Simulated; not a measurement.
# B4Tm2, PBE: a self-consistent calculation at fixed positions

Program: an electronic-structure code (development build), plane waves with its own PAW datasets. The cell is disordered. It was generated, and needn't be a real material.

## Input

Lengths are in Å, energies in eV and positions fractional. Keys for the starting density, mixing and convergence are left out.

```yaml
crystal:
  lattice:
    - [4.222764, -0.039647, 0.222987]
    - [0.406954, 4.375409, -0.55307]
    - [0.992761, 0.775415, 3.924841]
  atoms:
    - { symbol: B, position: [0.099132, 0.384477, 0.103782] }
    - { symbol: B, position: [0.494131, 0.758821, 0.007388] }
    - { symbol: B, position: [0.389914, 0.216361, 0.429861] }
    - { symbol: B, position: [0.030082, 0.990928, 0.146148] }
    - { symbol: Tm, position: [0.681641, 0.258578, 0.839218] }
    - { symbol: Tm, position: [0.202259, 0.716701, 0.597976] }
kpoints:
  mp_grid: { grid: [5, 4, 5], shift: [0.0, 0.0, 0.0] }
magnetization:
  spin_polarized: false
scf:
  occupations: { method: fermi_dirac }
  lower_state_search: "off"
hamiltonian:
  pseudopotentials: { kind: paw }
  xc: pbe
basis:
  ecutwfc: 420
```

## Result

- Free energy: -26440.7847 eV per cell, -4406.7974 eV per atom (its zero depends on the PAW datasets)
- Energy extrapolated to zero smearing: -26440.5588 eV per cell
- Valence electrons: 58
- k-points at the start of the run: 51
- Spin: not polarised

Electrons near each atom are the smooth valence density's integral over a sphere (radii in Å: B 1.15, Tm 1.40). The spheres may overlap, only waves up to 11 Å⁻¹ are summed, and the values aren't ionic charges.

| Atom | Electrons |
|---|---|
| B 1 | 2.79 |
| B 2 | 2.70 |
| B 3 | 2.70 |
| B 4 | 2.75 |
| Tm 5 | 21.44 |
| Tm 6 | 21.45 |

Long-wave Fourier components of the smooth valence density, as its integral over the cell times exp(-iG·r), in electrons:

| h k l | d, Å | Re | Im |
|---|---|---|---|
| 0 1 0 | 4.405 | -3.85 | -1.62 |
| 1 0 0 | 4.043 | -2.25 | -3.66 |
| 0 0 1 | 3.937 | -2.21 | 22.2 |
| 1 0 1 | 3.333 | -10.9 | 16.6 |
| 1 1 0 | 3.060 | 27.7 | 12.8 |
| 0 1 1 | 3.044 | 5.48 | -22.5 |
| 1 -1 0 | 2.904 | -27.6 | -7.47 |
| 0 1 -1 | 2.838 | -1.46 | -15.5 |
| 1 1 1 | 2.800 | -11.6 | 14.4 |
| 1 -1 1 | 2.535 | 11.1 | -19.5 |
| 1 0 -1 | 2.489 | -1.74 | 21.0 |
| 0 2 0 | 2.203 | -24.7 | -3.21 |
| 1 -1 -1 | 2.178 | -1.29 | 16.5 |
| 1 1 -1 | 2.156 | 4.93 | -19.6 |

This state isn't known to be the ground state.
